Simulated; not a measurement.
# KAlS2O8, r2SCAN: a self-consistent calculation at fixed positions

Program: an electronic-structure code (development build), plane waves with its own PAW datasets. The cell is a slab in vacuum. It was generated, and needn't be a real material.

## Input

Lengths are in Å, energies in eV and positions fractional. Keys for the starting density, mixing and convergence are left out.

```yaml
crystal:
  lattice:
    - [4.821932, 0.0, 0.0]
    - [2.416473, 8.964195, 0.0]
    - [0.0, 0.0, 19.57251352]
  atoms:
    - { symbol: K, position: [0.68498, 0.830551, 0.56571751] }
    - { symbol: Al, position: [0.885829, 0.445891, 0.4667232] }
    - { symbol: S, position: [0.492636, 0.142415, 0.47909655] }
    - { symbol: S, position: [0.215216, 0.728556, 0.45739512] }
    - { symbol: O, position: [0.652287, 0.989252, 0.44276784] }
    - { symbol: O, position: [0.152983, 0.87257, 0.49273028] }
    - { symbol: O, position: [0.108208, 0.219333, 0.49237811] }
    - { symbol: O, position: [0.680537, 0.148611, 0.55597925] }
    - { symbol: O, position: [0.599076, 0.301207, 0.43464876] }
    - { symbol: O, position: [0.96311, 0.508006, 0.56432206] }
    - { symbol: O, position: [0.446683, 0.586826, 0.50066458] }
    - { symbol: O, position: [0.942381, 0.645752, 0.4342825] }
kpoints:
  mp_grid: { grid: [4, 2, 1], shift: [0.0, 0.0, 0.0] }
magnetization:
  spin_polarized: false
scf:
  occupations: { method: fermi_dirac }
  lower_state_search: "off"
hamiltonian:
  pseudopotentials: { kind: paw }
  xc: r2scan
efield:
  axis: 3
  dipole_correction: true
  amplitude: -0.036
basis:
  ecutwfc: 500
```

## Result

- Free energy: -8429.6138 eV per cell, -702.4678 eV per atom (its zero depends on the PAW datasets)
- Energy extrapolated to zero smearing: -8429.4470 eV per cell
- Valence electrons: 72
- k-points at the start of the run: 6
- Spin: not polarised

Electrons near each atom are the smooth valence density's integral over a sphere (radii in Å: K 1.40, Al 1.40, S 1.32, O 0.95). The spheres may overlap, only waves up to 11 Å⁻¹ are summed, and the values aren't ionic charges.

| Atom | Electrons |
|---|---|
| K 1 | 7.82 |
| Al 2 | 1.78 |
| S 3 | 6.32 |
| S 4 | 7.04 |
| O 5 | 5.65 |
| O 6 | 5.86 |
| O 7 | 5.48 |
| O 8 | 5.48 |
| O 9 | 5.49 |
| O 10 | 5.33 |
| O 11 | 5.59 |
| O 12 | 5.63 |

Long-wave Fourier components of the smooth valence density, as its integral over the cell times exp(-iG·r), in electrons:

| h k l | d, Å | Re | Im |
|---|---|---|---|
| 0 0 1 | 19.573 | -67.8 | -2.37 |
| 0 0 2 | 9.786 | 56.1 | 4.42 |
| 0 1 0 | 8.964 | 2.56 | 3.84 |
| 0 1 1 | 8.150 | -3.39 | -3.14 |
| 0 1 -1 | 8.150 | -1.84 | -3.72 |
| 0 1 2 | 6.610 | 4.01 | 1.92 |
| 0 1 -2 | 6.610 | 1.44 | 2.71 |
| 0 0 3 | 6.524 | -39.8 | -5.89 |
| 0 1 3 | 5.275 | -4.16 | -0.65 |
| 0 1 -3 | 5.275 | -1.40 | -1.04 |
| 0 0 4 | 4.893 | 22.2 | 6.70 |
| 1 1 0 | 4.657 | -4.35 | 11.2 |
| 1 0 0 | 4.656 | -2.17 | 8.98 |
| 1 1 1 | 4.531 | 5.95 | -13.2 |

This state isn't known to be the ground state.
